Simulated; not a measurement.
# Cs4Cu4Ga4, PBE with spin-orbit coupling: a self-consistent calculation at fixed positions

Program: an electronic-structure code (development build), plane waves with its own PAW datasets. The cell is a known structure type with other elements put in, at an estimated volume. It was generated, and needn't be a real material.

## Input

Lengths are in Å, energies in eV and positions fractional. Keys for the starting density, mixing and convergence are left out.

```yaml
crystal:
  lattice:
    - [6.208505, 0.0, 0.0]
    - [0.0, 4.201865, 0.0]
    - [0.0, 0.0, 12.842286]
  atoms:
    - { symbol: Cs, position: [0.37413, 0.25, 0.65349] }
    - { symbol: Cs, position: [0.12587, 0.75, 0.15349] }
    - { symbol: Cs, position: [0.87413, 0.25, 0.84651] }
    - { symbol: Cs, position: [0.62587, 0.75, 0.34651] }
    - { symbol: Cu, position: [0.92535, 0.25, 0.53337] }
    - { symbol: Cu, position: [0.57465, 0.75, 0.03337] }
    - { symbol: Cu, position: [0.42535, 0.25, 0.96663] }
    - { symbol: Cu, position: [0.07465, 0.75, 0.46663] }
    - { symbol: Ga, position: [0.17383, 0.25, 0.3779] }
    - { symbol: Ga, position: [0.32617, 0.75, 0.8779] }
    - { symbol: Ga, position: [0.67383, 0.25, 0.1221] }
    - { symbol: Ga, position: [0.82617, 0.75, 0.6221] }
kpoints:
  mp_grid: { grid: [3, 4, 2], shift: [0.0, 0.0, 0.5] }
magnetization:
  noncollinear: true
  spin_orbit: true
scf:
  occupations: { method: methfessel_paxton, width: 0.1544 }
hamiltonian:
  pseudopotentials: { kind: paw_fr }
  xc: pbe
basis:
  ecutwfc: 420
```

## Result

- Free energy: -64332.6235 eV per cell, -5361.0520 eV per atom (its zero depends on the PAW datasets)
- Energy extrapolated to zero smearing: -64332.6299 eV per cell
- Valence electrons: 164
- k-points at the start of the run: 6
- Spin: spinor wavefunctions, with every site's spin moment under 0.01 μB

Electrons near each atom are the smooth valence density's integral over a sphere (radii in Å: Cs 1.40, Cu 1.40, Ga 1.40). The spheres may overlap, only waves up to 11 Å⁻¹ are summed, and the values aren't ionic charges.

| Atom | Electrons |
|---|---|
| Cs 1 | 6.71 |
| Cs 2 | 6.71 |
| Cs 3 | 6.71 |
| Cs 4 | 6.71 |
| Cu 5 | 18.61 |
| Cu 6 | 18.61 |
| Cu 7 | 18.61 |
| Cu 8 | 18.61 |
| Ga 9 | 11.95 |
| Ga 10 | 11.95 |
| Ga 11 | 11.95 |
| Ga 12 | 11.95 |

Long-wave Fourier components of the smooth valence density, as its integral over the cell times exp(-iG·r), in electrons:

| h k l | d, Å | Re | Im |
|---|---|---|---|
| 0 0 2 | 6.421 | 57.2 | 0.00 |
| 1 0 1 | 5.590 | -66.2 | 0.00 |
| 1 0 -1 | 5.590 | -66.2 | 0.00 |
| 1 0 2 | 4.463 | 36.7 | 0.00 |
| 1 0 -2 | 4.463 | -36.7 | 0.00 |
| 1 0 3 | 3.524 | -43.6 | 0.00 |
| 1 0 -3 | 3.524 | -43.6 | 0.00 |
| 1 1 1 | 3.359 | 3.49 | 0.00 |
| 1 1 -1 | 3.359 | 3.49 | 0.00 |
| 1 -1 1 | 3.359 | -3.49 | 0.00 |
| 1 -1 -1 | 3.359 | -3.49 | 0.00 |
| 0 0 4 | 3.211 | -7.60 | 0.00 |
| 2 0 0 | 3.104 | 13.2 | 0.00 |
| 1 1 2 | 3.059 | 3.70 | 0.00 |

This state isn't known to be the ground state.
